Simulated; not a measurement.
# Re3P3Ti3, PBE: a self-consistent calculation at fixed positions

Program: an electronic-structure code (development build), plane waves with its own PAW datasets. The cell is a known structure type with other elements put in, then strained and with its atoms displaced. It was generated, and needn't be a real material.

## Input

Lengths are in Å, energies in eV and positions fractional. Keys for the starting density, mixing and convergence are left out.

```yaml
crystal:
  lattice:
    - [6.561591, 0.06661, -0.048311]
    - [-3.223109, 5.557478, -0.001907]
    - [-0.024833, -0.015469, 3.276986]
  atoms:
    - { symbol: Re, position: [0.25675, 0.977452, 0.020057] }
    - { symbol: Re, position: [0.773218, 0.78176, 0.958759] }
    - { symbol: Re, position: [0.980741, 0.238194, 0.023602] }
    - { symbol: P, position: [0.351361, 0.663342, 0.00214] }
    - { symbol: P, position: [0.669928, 0.325801, 0.042995] }
    - { symbol: Ti, position: [0.606699, 0.983736, 0.504785] }
    - { symbol: Ti, position: [0.409233, 0.377161, 0.538775] }
    - { symbol: Ti, position: [0.00506, 0.594322, 0.450017] }
    - { symbol: P, position: [0.974184, 0.004854, 0.507634] }
kpoints:
  mp_grid: { grid: [3, 3, 6], shift: [0.0, 0.0, 0.0] }
magnetization:
  spin_polarized: false
scf:
  occupations: { method: fermi_dirac }
  lower_state_search: "off"
hamiltonian:
  pseudopotentials: { kind: paw }
  xc: pbe
basis:
  ecutwfc: 420
```

## Result

- Free energy: -42374.5285 eV per cell, -4708.2809 eV per atom (its zero depends on the PAW datasets)
- Energy extrapolated to zero smearing: -42374.4447 eV per cell
- Valence electrons: 96
- k-points at the start of the run: 28
- Spin: not polarised

Electrons near each atom are the smooth valence density's integral over a sphere (radii in Å: Re 1.40, P 1.39, Ti 1.40). The spheres may overlap, only waves up to 11 Å⁻¹ are summed, and the values aren't ionic charges.

| Atom | Electrons |
|---|---|
| Re 1 | 14.00 |
| Re 2 | 14.57 |
| Re 3 | 14.45 |
| P 4 | 5.17 |
| P 5 | 5.22 |
| Ti 6 | 11.59 |
| Ti 7 | 11.18 |
| Ti 8 | 11.30 |
| P 9 | 6.81 |

Long-wave Fourier components of the smooth valence density, as its integral over the cell times exp(-iG·r), in electrons:

| h k l | d, Å | Re | Im |
|---|---|---|---|
| 1 0 0 | 5.709 | 7.01 | 2.84 |
| 1 -1 0 | 5.608 | 3.80 | 1.62 |
| 0 1 0 | 5.590 | 10.3 | 0.96 |
| 2 -1 0 | 3.280 | -16.5 | 5.53 |
| 0 0 1 | 3.277 | 5.77 | -0.96 |
| 1 1 0 | 3.269 | -10.7 | 1.89 |
| 1 -2 0 | 3.212 | -9.56 | 2.61 |
| 1 0 -1 | 2.864 | 11.6 | 4.36 |
| 2 0 0 | 2.854 | 4.03 | 4.72 |
| 1 -1 -1 | 2.839 | 7.96 | -5.58 |
| 0 1 -1 | 2.838 | 11.0 | 0.69 |
| 1 0 1 | 2.821 | 7.95 | -4.29 |
| 1 -1 1 | 2.819 | 5.48 | 6.38 |
| 0 1 1 | 2.816 | 8.95 | 1.57 |

This state isn't known to be the ground state.
